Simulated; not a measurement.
# Ir2B2Rh, LDA: a self-consistent calculation at fixed positions

Program: an electronic-structure code (development build), plane waves with its own PAW datasets. The cell is a known structure type with other elements put in, at an estimated volume. It was generated, and needn't be a real material.

## Input

Lengths are in Å, energies in eV and positions fractional. Keys for the starting density, mixing and convergence are left out.

```yaml
crystal:
  lattice:
    - [0.0, 2.94284653, 0.0]
    - [2.94284653, 0.0, 0.0]
    - [1.47142276, 1.47142276, -6.26726686]
  atoms:
    - { symbol: Ir, position: [0.37347, 0.37347, 0.25306], spin: 1, spin_axis: [0.06814, -0.93806, -0.3397] }
    - { symbol: Ir, position: [0.62653, 0.62653, 0.74694], spin: 1, spin_axis: [-0.17828, 0.50279, 0.84582] }
    - { symbol: B, position: [0.75, 0.25, 0.5] }
    - { symbol: B, position: [0.25, 0.75, 0.5] }
    - { symbol: Rh, position: [0.0, 0.0, 0.0], spin: 1, spin_axis: [0.20315, -0.45269, -0.86822] }
kpoints:
  mp_grid: { grid: [6, 6, 3], shift: [0.5, 0.5, 0.0] }
magnetization:
  noncollinear: true
  spin_orbit: false
scf:
  occupations: { method: cold, width: 0.1901 }
hamiltonian:
  pseudopotentials: { kind: paw }
  xc: lda
basis:
  ecutwfc: 420
```

## Result

- Free energy: -29904.6927 eV per cell, -5980.9385 eV per atom (its zero depends on the PAW datasets)
- Energy extrapolated to zero smearing: -29904.6926 eV per cell
- Valence electrons: 57
- k-points at the start of the run: 63
- Spin: spinor wavefunctions, with every site's spin moment under 0.01 μB

Electrons near each atom are the smooth valence density's integral over a sphere (radii in Å: Ir 1.40, B 1.15, Rh 1.40). The spheres may overlap, only waves up to 11 Å⁻¹ are summed, and the values aren't ionic charges.

| Atom | Electrons |
|---|---|
| Ir 1 | 16.51 |
| Ir 2 | 16.51 |
| B 3 | 3.34 |
| B 4 | 3.34 |
| Rh 5 | 16.69 |

Long-wave Fourier components of the smooth valence density, as its integral over the cell times exp(-iG·r), in electrons:

| h k l | d, Å | Re | Im |
|---|---|---|---|
| 0 0 1 | 6.267 | 9.57 | 0.00 |
| 0 0 2 | 3.134 | -6.76 | 0.00 |
| 0 1 0 | 2.865 | -2.91 | 0.00 |
| 0 1 1 | 2.865 | -2.91 | 0.00 |
| 1 0 0 | 2.865 | -2.91 | 0.00 |
| 1 0 1 | 2.865 | -2.91 | 0.00 |
| 0 1 2 | 2.406 | 19.7 | 0.00 |
| 0 1 -1 | 2.406 | 19.7 | 0.00 |
| 1 0 2 | 2.406 | 19.7 | 0.00 |
| 1 0 -1 | 2.406 | 19.7 | 0.00 |
| 0 0 3 | 2.089 | 6.95 | 0.00 |
| 1 -1 0 | 2.081 | 18.0 | 0.00 |
| 1 1 1 | 2.081 | 18.0 | 0.00 |
| 1 -1 1 | 1.975 | 7.20 | 0.00 |

This state isn't known to be the ground state.
